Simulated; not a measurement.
# P2Cs2Mn2, r2SCAN: a self-consistent calculation at fixed positions

Program: an electronic-structure code (development build), plane waves with its own PAW datasets. The cell is strained, with displaced atoms. It was generated, and needn't be a real material.

## Input

Lengths are in Å, energies in eV and positions fractional. Keys for the starting density, mixing and convergence are left out.

```yaml
crystal:
  lattice:
    - [4.339874, 0.096498, -0.045318]
    - [0.096498, 4.29751, 0.040289]
    - [-0.09251, 0.082244, 8.873143]
  atoms:
    - { symbol: P, position: [0.025982, 0.486099, 0.120593] }
    - { symbol: P, position: [0.532383, 0.958121, 0.839571] }
    - { symbol: Cs, position: [0.982744, 0.492916, 0.639535] }
    - { symbol: Cs, position: [0.525982, 0.989161, 0.35667] }
    - { symbol: Mn, position: [0.984713, 0.014752, 0.994454] }
    - { symbol: Mn, position: [0.466347, 0.540499, 0.993056] }
kpoints:
  mp_grid: { grid: [4, 4, 2], shift: [0.0, 0.0, 0.5] }
magnetization:
  spin_polarized: false
scf:
  occupations: { method: methfessel_paxton, width: 0.2741 }
  lower_state_search: "off"
hamiltonian:
  pseudopotentials: { kind: paw }
  xc: r2scan
basis:
  ecutwfc: 500
```

## Result

- Free energy: -20697.0021 eV per cell, -3449.5004 eV per atom (its zero depends on the PAW datasets)
- Energy extrapolated to zero smearing: -20696.9905 eV per cell
- Valence electrons: 58
- k-points at the start of the run: 16
- Spin: not polarised

Electrons near each atom are the smooth valence density's integral over a sphere (radii in Å: P 1.39, Cs 1.40, Mn 1.40). The spheres may overlap, only waves up to 11 Å⁻¹ are summed, and the values aren't ionic charges.

| Atom | Electrons |
|---|---|
| P 1 | 4.62 |
| P 2 | 4.52 |
| Cs 3 | 6.70 |
| Cs 4 | 6.69 |
| Mn 5 | 14.36 |
| Mn 6 | 14.46 |

Long-wave Fourier components of the smooth valence density, as the integral over the cell of the density times exp(-iG·r), in electrons:

| h k l | d, Å | Re | Im |
|---|---|---|---|
| 0 0 1 | 8.870 | 24.7 | 1.76 |
| 0 0 2 | 4.435 | 21.3 | 1.53 |
| 1 0 0 | 4.336 | 0.27 | 0.08 |
| 0 1 0 | 4.294 | 0.25 | 2.66 |
| 1 0 -1 | 3.929 | 1.20 | -4.74 |
| 0 1 1 | 3.894 | -0.65 | -0.71 |
| 1 0 1 | 3.863 | 0.13 | 0.31 |
| 0 1 -1 | 3.836 | 0.32 | 4.76 |
| 1 0 -2 | 3.134 | 2.01 | 8.44 |
| 1 1 0 | 3.122 | 10.9 | -0.57 |
| 0 1 2 | 3.115 | -1.88 | 11.1 |
| 1 0 2 | 3.068 | 0.54 | -11.1 |
| 0 1 -2 | 3.055 | 0.40 | -7.76 |
| 1 -1 0 | 2.985 | 10.3 | 8.47 |

This state isn't known to be the ground state. Spin polarisation was switched off, and a magnetic state may lie much lower.
